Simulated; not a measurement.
# Ni2ScSn, r2SCAN: a self-consistent calculation at fixed positions

Program: an electronic-structure code (development build), plane waves with its own PAW datasets. The cell is a known structure type with other elements put in, then strained and with its atoms displaced. It was generated, and needn't be a real material.

## Input

Lengths are in Å, energies in eV and positions fractional. Keys for the starting density, mixing and convergence are left out.

```yaml
crystal:
  lattice:
    - [0.001063, 3.066692, 3.076994]
    - [3.080237, 0.000166, 3.077892]
    - [3.078532, 3.065884, 0.001871]
  atoms:
    - { symbol: Ni, position: [0.262825, 0.29184, 0.252513] }
    - { symbol: Ni, position: [0.758041, 0.734022, 0.743774] }
    - { symbol: Sc, position: [0.499057, 0.499707, 0.51673] }
    - { symbol: Sn, position: [0.012036, 0.974203, 0.001484] }
kpoints:
  mp_grid: { grid: [5, 5, 5], shift: [0.5, 0.0, 0.5] }
magnetization:
  spin_polarized: false
scf:
  occupations: { method: fermi_dirac, width: 0.0251 }
  lower_state_search: "off"
hamiltonian:
  pseudopotentials: { kind: paw }
  xc: r2scan
basis:
  ecutwfc: 500
```

## Result

- Free energy: -19871.7561 eV per cell, -4967.9390 eV per atom (its zero depends on the PAW datasets)
- Energy extrapolated to zero smearing: -19871.7534 eV per cell
- Valence electrons: 61
- k-points at the start of the run: 63
- Spin: not polarised

Electrons near each atom are the smooth valence density's integral over a sphere (radii in Å: Ni 1.38, Sc 1.40, Sn 1.40). The spheres may overlap, only waves up to 11 Å⁻¹ are summed, and the values aren't ionic charges.

| Atom | Electrons |
|---|---|
| Ni 1 | 17.87 |
| Ni 2 | 17.83 |
| Sc 3 | 9.85 |
| Sn 4 | 12.62 |

Long-wave Fourier components of the smooth valence density, as the integral over the cell of the density times exp(-iG·r), in electrons:

| h k l | d, Å | Re | Im |
|---|---|---|---|
| 1 1 1 | 3.551 | 8.61 | 0.54 |
| 0 1 0 | 3.550 | -3.35 | 1.93 |
| 1 0 0 | 3.549 | 1.63 | -0.72 |
| 0 0 1 | 3.548 | 1.33 | 0.67 |
| 0 1 1 | 3.079 | -12.3 | 2.50 |
| 1 1 0 | 3.076 | -12.1 | 4.78 |
| 1 0 1 | 3.066 | -12.9 | 0.13 |
| 1 2 1 | 2.177 | 30.3 | -3.50 |
| 1 0 -1 | 2.175 | 32.6 | -1.62 |
| 1 -1 0 | 2.173 | 32.2 | -0.98 |
| 1 1 2 | 2.172 | 31.7 | -3.18 |
| 2 1 1 | 2.172 | 31.6 | -4.75 |
| 0 1 -1 | 2.171 | 32.2 | -0.60 |
| 0 2 1 | 1.856 | 8.25 | 0.70 |

This state isn't known to be the ground state. Spin polarisation was switched off, and a magnetic state may lie much lower.
